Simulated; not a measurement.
# BaGeAg2Se4, r2SCAN0: a self-consistent calculation at fixed positions

Program: an electronic-structure code (development build), plane waves with its own PAW datasets. The cell is a known structure type with other elements put in, at an estimated volume. It was generated, and needn't be a real material.

## Input

Lengths are in Å, energies in eV and positions fractional. Keys for the starting density, mixing and convergence are left out.

```yaml
crystal:
  lattice:
    - [-3.502132, 3.691133, 4.103638]
    - [3.502132, -3.691133, 4.103638]
    - [3.502132, 3.691133, -4.103638]
  atoms:
    - { symbol: Ba, position: [0.0, 0.0, 0.0] }
    - { symbol: Ge, position: [0.5, 0.5, 0.0] }
    - { symbol: Ag, position: [0.69269, 0.19269, 0.5] }
    - { symbol: Ag, position: [0.30731, 0.80731, 0.5] }
    - { symbol: Se, position: [0.52386, 0.53313, 0.40103] }
    - { symbol: Se, position: [0.1321, 0.12283, 0.59897] }
    - { symbol: Se, position: [0.47614, 0.87717, 0.00927] }
    - { symbol: Se, position: [0.8679, 0.46687, 0.99073] }
kpoints:
  mp_grid: { grid: [2, 2, 2], shift: [0, 0, 0] }
magnetization:
  spin_polarized: false
scf:
  occupations: { method: gaussian, width: 0.0398 }
hamiltonian:
  pseudopotentials: { kind: paw }
  xc: r2scan0
basis:
  ecutwfc: 500
```

## Result

The hybrid ran on the mesh above. Its free energy and density were then corrected to a 4×4×4 mesh, by adding the change that an r2SCAN run showed between the two meshes.

- Free energy: -47389.8363 eV per cell, -5923.7295 eV per atom (its zero depends on the PAW datasets)
- Valence electrons: 126
- k-points at the start of the run: 5
- Spin: not polarised

Electrons near each atom are the smooth valence density's integral over a sphere (radii in Å: Ba 1.40, Ge 1.40, Ag 1.40, Se 1.40). The spheres may overlap, only waves up to 11 Å⁻¹ are summed, and the values aren't ionic charges.

| Atom | Electrons |
|---|---|
| Ba 1 | 7.29 |
| Ge 2 | 12.80 |
| Ag 3 | 18.09 |
| Ag 4 | 18.09 |
| Se 5 | 15.09 |
| Se 6 | 15.09 |
| Se 7 | 15.09 |
| Se 8 | 15.09 |

Long-wave Fourier components of the smooth valence density, as its integral over the cell times exp(-iG·r), in electrons:

| h k l | d, Å | Re | Im |
|---|---|---|---|
| 0 1 -1 | 5.489 | -25.9 | 0.00 |
| 1 0 0 | 5.489 | -25.9 | 0.00 |
| 0 1 0 | 5.328 | -1.01 | 0.00 |
| 1 0 -1 | 5.328 | -1.01 | 0.00 |
| 1 -1 0 | 5.081 | -9.20 | 0.00 |
| 0 0 1 | 5.081 | -9.20 | 0.00 |
| 1 1 -1 | 4.104 | -34.9 | 0.00 |
| 1 -1 1 | 3.691 | 5.83 | 0.00 |
| 1 -1 -1 | 3.502 | 2.21 | 0.00 |
| 0 2 -1 | 3.192 | 31.1 | 34.1 |
| 2 0 -1 | 3.192 | 31.1 | 34.1 |
| 1 1 0 | 3.192 | 31.1 | -34.1 |
| 1 1 -2 | 3.192 | 31.1 | -34.1 |
| 1 -2 1 | 3.034 | 7.37 | 23.6 |

This state isn't known to be the ground state.
